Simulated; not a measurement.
# As2Ir2Ba, PBEsol: a self-consistent calculation at fixed positions

Program: an electronic-structure code (development build), plane waves with its own PAW datasets. The cell is a known structure type with other elements put in, at an estimated volume. It was generated, and needn't be a real material.

## Input

Lengths are in Å, energies in eV and positions fractional. Keys for the starting density, mixing and convergence are left out.

```yaml
crystal:
  lattice:
    - [0.0, 3.992894, 0.0]
    - [3.992894, 0.0, 0.0]
    - [1.996447, 1.996447, -6.360702]
  atoms:
    - { symbol: As, position: [0.3523, 0.3523, 0.2954] }
    - { symbol: As, position: [0.6477, 0.6477, 0.7046] }
    - { symbol: Ir, position: [0.75, 0.25, 0.5] }
    - { symbol: Ir, position: [0.25, 0.75, 0.5] }
    - { symbol: Ba, position: [0.0, 0.0, 0.0] }
kpoints:
  mp_grid: { grid: [5, 5, 3], shift: [0.5, 0.5, 0.0] }
magnetization:
  spin_polarized: false
scf:
  occupations: { method: fermi_dirac }
  lower_state_search: "off"
hamiltonian:
  pseudopotentials: { kind: paw }
  xc: pbesol
basis:
  ecutwfc: 420
```

## Result

- Free energy: -39089.7625 eV per cell, -7817.9525 eV per atom (its zero depends on the PAW datasets)
- Energy extrapolated to zero smearing: -39089.7205 eV per cell
- Valence electrons: 74
- k-points at the start of the run: 24
- Spin: not polarised

Electrons near each atom are the smooth valence density's integral over a sphere (radii in Å: As 1.40, Ir 1.40, Ba 1.40). The spheres may overlap, only waves up to 11 Å⁻¹ are summed, and the values aren't ionic charges.

| Atom | Electrons |
|---|---|
| As 1 | 14.74 |
| As 2 | 14.74 |
| Ir 3 | 16.38 |
| Ir 4 | 16.38 |
| Ba 5 | 7.40 |

Long-wave Fourier components of the smooth valence density, as its integral over the cell times exp(-iG·r), in electrons:

| h k l | d, Å | Re | Im |
|---|---|---|---|
| 0 0 1 | 6.361 | -29.9 | 0.00 |
| 0 1 0 | 3.810 | -8.89 | 0.00 |
| 0 1 1 | 3.810 | -8.89 | 0.00 |
| 1 0 0 | 3.810 | -8.89 | 0.00 |
| 1 0 1 | 3.810 | -8.89 | 0.00 |
| 0 0 2 | 3.180 | 7.04 | 0.00 |
| 0 1 2 | 2.907 | 21.5 | 0.00 |
| 0 1 -1 | 2.907 | 21.5 | 0.00 |
| 1 0 2 | 2.907 | 21.5 | 0.00 |
| 1 0 -1 | 2.907 | 21.5 | 0.00 |
| 1 1 1 | 2.823 | 3.58 | 0.00 |
| 1 -1 0 | 2.823 | 3.59 | 0.00 |
| 1 1 0 | 2.581 | 14.3 | 0.00 |
| 1 1 2 | 2.581 | 14.3 | 0.00 |

This state isn't known to be the ground state.
